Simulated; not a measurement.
# O8TaRb3, PBE: a self-consistent calculation at fixed positions

Program: an electronic-structure code (development build), plane waves with its own PAW datasets. The cell is a slab in vacuum. It was generated, and needn't be a real material.

## Input

Lengths are in Å, energies in eV and positions fractional. Keys for the starting density, mixing and convergence are left out.

```yaml
crystal:
  lattice:
    - [10.612701, 0.0, 0.0]
    - [-0.680204, -6.319004, 0.0]
    - [0.0, 0.0, 17.66326527]
  atoms:
    - { symbol: O, position: [0.973067, 0.148815, 0.5299928] }
    - { symbol: O, position: [0.676451, 0.724102, 0.53792914] }
    - { symbol: O, position: [0.331974, 0.809898, 0.55757059] }
    - { symbol: O, position: [0.530276, 0.360107, 0.57448156] }
    - { symbol: Ta, position: [0.014855, 0.977743, 0.42551844] }
    - { symbol: Rb, position: [0.749763, 0.323021, 0.50865319] }
    - { symbol: O, position: [0.078629, 0.050865, 0.53924974] }
    - { symbol: O, position: [0.636043, 0.932558, 0.54801773] }
    - { symbol: O, position: [0.369082, 0.695338, 0.49486302] }
    - { symbol: O, position: [0.935104, 0.668197, 0.44827218] }
    - { symbol: Rb, position: [0.38796, 0.169033, 0.47017217] }
    - { symbol: Rb, position: [0.123988, 0.516904, 0.55279501] }
kpoints:
  mp_grid: { grid: [2, 3, 1], shift: [0.5, 0.0, 0.0] }
magnetization:
  spin_polarized: false
scf:
  occupations: { method: fermi_dirac }
hamiltonian:
  pseudopotentials: { kind: paw }
  xc: pbe
basis:
  ecutwfc: 420
efield:
  axis: 3
  dipole_correction: true
```

## Result

- Free energy: -24255.7089 eV per cell, -2021.3091 eV per atom (its zero depends on the PAW datasets)
- Energy extrapolated to zero smearing: -24255.4076 eV per cell
- Valence electrons: 88
- k-points at the start of the run: 3
- Spin: not polarised

Electrons near each atom are the smooth valence density's integral over a sphere (radii in Å: O 0.95, Ta 1.40, Rb 1.40). The spheres may overlap, only waves up to 11 Å⁻¹ are summed, and the values aren't ionic charges.

| Atom | Electrons |
|---|---|
| O 1 | 5.80 |
| O 2 | 5.41 |
| O 3 | 5.56 |
| O 4 | 5.27 |
| Ta 5 | 10.83 |
| Rb 6 | 7.48 |
| O 7 | 5.78 |
| O 8 | 5.45 |
| O 9 | 5.54 |
| O 10 | 5.44 |
| Rb 11 | 7.47 |
| Rb 12 | 7.47 |

Long-wave Fourier components of the smooth valence density, as the integral over the cell of the density times exp(-iG·r), in electrons:

| h k l | d, Å | Re | Im |
|---|---|---|---|
| 0 0 1 | 17.663 | -82.5 | 4.60 |
| 1 0 0 | 10.552 | 8.54 | -1.92 |
| 1 0 1 | 9.059 | -7.67 | -5.66 |
| 1 0 -1 | 9.059 | -7.17 | 8.78 |
| 0 0 2 | 8.832 | 67.5 | -9.13 |
| 1 0 2 | 6.772 | 5.10 | 11.3 |
| 1 0 -2 | 6.772 | 4.06 | -12.6 |
| 0 1 0 | 6.319 | 10.3 | 2.36 |
| 0 1 1 | 5.950 | -8.46 | -6.51 |
| 0 1 -1 | 5.950 | -10.2 | 2.26 |
| 0 0 3 | 5.888 | -47.2 | 13.1 |
| 1 -1 0 | 5.697 | 5.41 | -2.00 |
| 1 -1 1 | 5.422 | -10.1 | -3.10 |
| 1 -1 -1 | 5.422 | 1.32 | 5.76 |

This state isn't known to be the ground state.
